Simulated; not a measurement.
# EuS2Rb, PBE: a self-consistent calculation at fixed positions

Program: an electronic-structure code (development build), plane waves with its own PAW datasets. The cell is strained, with displaced atoms. It was generated, and needn't be a real material.

## Input

Lengths are in Å, energies in eV and positions fractional. Keys for the starting density, mixing and convergence are left out.

```yaml
crystal:
  lattice:
    - [2.079247, 3.623757, 0.02072]
    - [-2.029543, 3.59506, 0.062848]
    - [-2.124016, 1.278007, 7.705214]
  atoms:
    - { symbol: Eu, position: [0.51307, 0.014706, 0.493572] }
    - { symbol: S, position: [0.212499, 0.558665, 0.683911] }
    - { symbol: S, position: [0.770137, 0.458078, 0.31099] }
    - { symbol: Rb, position: [0.003995, 0.978302, 0.002787] }
kpoints:
  mp_grid: { grid: [5, 5, 3], shift: [0.0, 0.5, 0.5] }
magnetization:
  spin_polarized: false
scf:
  occupations: { method: fermi_dirac }
  lower_state_search: "off"
hamiltonian:
  pseudopotentials: { kind: paw }
  xc: pbe
basis:
  ecutwfc: 420
```

## Result

- Free energy: -13838.2984 eV per cell, -3459.5746 eV per atom (its zero depends on the PAW datasets)
- Energy extrapolated to zero smearing: -13837.8927 eV per cell
- Valence electrons: 38
- k-points at the start of the run: 38
- Spin: not polarised

Electrons near each atom are the smooth valence density's integral over a sphere (radii in Å: Eu 1.40, S 1.32, Rb 1.40). The spheres may overlap, only waves up to 11 Å⁻¹ are summed, and the values aren't ionic charges.

| Atom | Electrons |
|---|---|
| Eu 1 | 14.73 |
| S 2 | 5.34 |
| S 3 | 5.37 |
| Rb 4 | 7.47 |

Long-wave Fourier components of the smooth valence density, as its integral over the cell times exp(-iG·r), in electrons:

| h k l | d, Å | Re | Im |
|---|---|---|---|
| 0 0 1 | 7.667 | -11.7 | -0.81 |
| 0 0 2 | 3.834 | 11.6 | 0.58 |
| 1 1 0 | 3.552 | -4.80 | 2.47 |
| 1 0 0 | 3.546 | -4.58 | 0.85 |
| 0 1 1 | 3.522 | -5.30 | 1.15 |
| 1 1 1 | 3.466 | 9.10 | -1.11 |
| 1 0 -1 | 3.435 | 9.04 | -1.61 |
| 0 1 0 | 3.363 | 9.12 | 0.00 |
| 0 1 2 | 3.060 | 19.0 | 0.22 |
| 1 0 1 | 3.038 | 18.5 | -0.25 |
| 1 1 -1 | 3.025 | 18.4 | -1.58 |
| 1 1 2 | 2.872 | -2.23 | 1.29 |
| 1 0 -2 | 2.840 | -2.35 | 1.59 |
| 0 1 -1 | 2.771 | -2.15 | 1.55 |

This state isn't known to be the ground state.
